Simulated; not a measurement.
# Dy5Ga5, r2SCAN: a self-consistent calculation at fixed positions

Program: an electronic-structure code (development build), plane waves with its own PAW datasets. The cell is a known structure type with other elements put in, at an estimated volume. It was generated, and needn't be a real material.

## Input

Lengths are in Å, energies in eV and positions fractional. Keys for the starting density, mixing and convergence are left out.

```yaml
crystal:
  lattice:
    - [0.0, 4.865131, 0.0]
    - [2.455463, -2.432565, -6.714663]
    - [-7.150142, 2.432565, 0.0]
  atoms:
    - { symbol: Dy, position: [0.0, 0.0, 0.0] }
    - { symbol: Dy, position: [0.256, 0.24, 0.728] }
    - { symbol: Dy, position: [0.744, 0.76, 0.272] }
    - { symbol: Dy, position: [0.109, 0.772, 0.554] }
    - { symbol: Dy, position: [0.891, 0.228, 0.446] }
    - { symbol: Ga, position: [0.5, 0.5, 0.5] }
    - { symbol: Ga, position: [0.155, 0.457, 0.147] }
    - { symbol: Ga, position: [0.845, 0.543, 0.853] }
    - { symbol: Ga, position: [0.382, 0.987, 0.223] }
    - { symbol: Ga, position: [0.618, 0.013, 0.777] }
kpoints:
  mp_grid: { grid: [4, 3, 3], shift: [0.0, 0.0, 0.0] }
magnetization:
  spin_polarized: false
scf:
  occupations: { method: fermi_dirac }
hamiltonian:
  pseudopotentials: { kind: paw }
  xc: r2scan
basis:
  ecutwfc: 500
```

## Result

- Free energy: -72020.5839 eV per cell, -7202.0584 eV per atom (its zero depends on the PAW datasets)
- Energy extrapolated to zero smearing: -72019.9275 eV per cell
- Valence electrons: 165
- k-points at the start of the run: 19
- Spin: not polarised

Electrons near each atom are the smooth valence density's integral over a sphere (radii in Å: Dy 1.40, Ga 1.40). The spheres may overlap, only waves up to 11 Å⁻¹ are summed, and the values aren't ionic charges.

| Atom | Electrons |
|---|---|
| Dy 1 | 18.09 |
| Dy 2 | 18.01 |
| Dy 3 | 18.01 |
| Dy 4 | 17.99 |
| Dy 5 | 17.99 |
| Ga 6 | 12.01 |
| Ga 7 | 11.93 |
| Ga 8 | 11.93 |
| Ga 9 | 12.04 |
| Ga 10 | 12.04 |

Long-wave Fourier components of the smooth valence density, as its integral over the cell times exp(-iG·r), in electrons:

| h k l | d, Å | Re | Im |
|---|---|---|---|
| 0 0 1 | 6.715 | -14.2 | 0.00 |
| 0 1 0 | 6.715 | 13.9 | 0.00 |
| 0 1 -1 | 5.860 | -5.16 | 0.00 |
| 1 -1 1 | 4.493 | 24.3 | 0.00 |
| 1 0 0 | 4.493 | 24.3 | 0.00 |
| 1 0 1 | 4.183 | 16.9 | 0.00 |
| 1 -1 0 | 4.183 | 16.9 | 0.00 |
| 0 1 1 | 4.096 | 30.0 | 0.00 |
| 0 1 -2 | 3.526 | -13.3 | 0.00 |
| 0 2 -1 | 3.526 | 34.5 | 0.00 |
| 1 -1 2 | 3.405 | 0.58 | 0.00 |
| 1 0 -1 | 3.405 | 0.59 | 0.00 |
| 1 -2 1 | 3.405 | -11.8 | 0.00 |
| 1 1 0 | 3.405 | -11.8 | 0.00 |

This state isn't known to be the ground state.
